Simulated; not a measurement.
# As2CaAg2, a composed functional: a self-consistent calculation at fixed positions

Program: an electronic-structure code (development build), plane waves with its own PAW datasets. The cell is a known structure type with other elements put in, at an estimated volume. It was generated, and needn't be a real material.

## Input

Lengths are in Å, energies in eV and positions fractional. Keys for the starting density, mixing and convergence are left out.

```yaml
crystal:
  lattice:
    - [4.324376, 0.0, 0.0]
    - [-2.162188, 3.745022, 0.0]
    - [0.0, 0.0, 7.283488]
  atoms:
    - { symbol: As, position: [0.3333, 0.6667, 0.2583] }
    - { symbol: As, position: [0.6667, 0.3333, 0.7417] }
    - { symbol: Ca, position: [0.0, 0.0, 0.0] }
    - { symbol: Ag, position: [0.3333, 0.6667, 0.6303] }
    - { symbol: Ag, position: [0.6667, 0.3333, 0.3697] }
kpoints:
  mp_grid: { grid: [5, 5, 3], shift: [0.0, 0.0, 0.0] }
magnetization:
  spin_polarized: false
scf:
  occupations: { method: tetrahedron }
  lower_state_search: "off"
hamiltonian:
  pseudopotentials: { kind: paw }
  xc: { exchange: r2scan, correlation: pbe }
basis:
  ecutwfc: 500
```

## Result

- Free energy: -26758.7090 eV per cell, -5351.7418 eV per atom (its zero depends on the PAW datasets)
- Valence electrons: 78
- k-points at the start of the run: 24
- Spin: not polarised

Electrons near each atom are the smooth valence density's integral over a sphere (radii in Å: As 1.40, Ca 1.40, Ag 1.40). The spheres may overlap, only waves up to 11 Å⁻¹ are summed, and the values aren't ionic charges.

| Atom | Electrons |
|---|---|
| As 1 | 14.09 |
| As 2 | 14.09 |
| Ca 3 | 8.33 |
| Ag 4 | 18.08 |
| Ag 5 | 18.08 |

Long-wave Fourier components of the smooth valence density, as its integral over the cell times exp(-iG·r), in electrons:

| h k l | d, Å | Re | Im |
|---|---|---|---|
| 0 0 1 | 7.284 | -16.8 | 0.00 |
| 1 0 0 | 3.745 | -19.3 | 0.00 |
| 0 1 0 | 3.745 | -19.3 | 0.00 |
| 1 -1 0 | 3.745 | -19.4 | 0.00 |
| 0 0 2 | 3.642 | -18.0 | 0.00 |
| 1 0 1 | 3.330 | 14.3 | 0.00 |
| 1 0 -1 | 3.330 | 17.2 | 0.00 |
| 0 1 1 | 3.330 | 17.2 | 0.00 |
| 0 1 -1 | 3.330 | 14.3 | 0.00 |
| 1 -1 1 | 3.330 | 17.2 | 0.00 |
| 1 -1 -1 | 3.330 | 14.3 | 0.00 |
| 1 0 2 | 2.611 | -3.19 | 0.00 |
| 1 0 -2 | 2.611 | 32.6 | 0.00 |
| 0 1 2 | 2.611 | 32.6 | 0.00 |

This state isn't known to be the ground state.
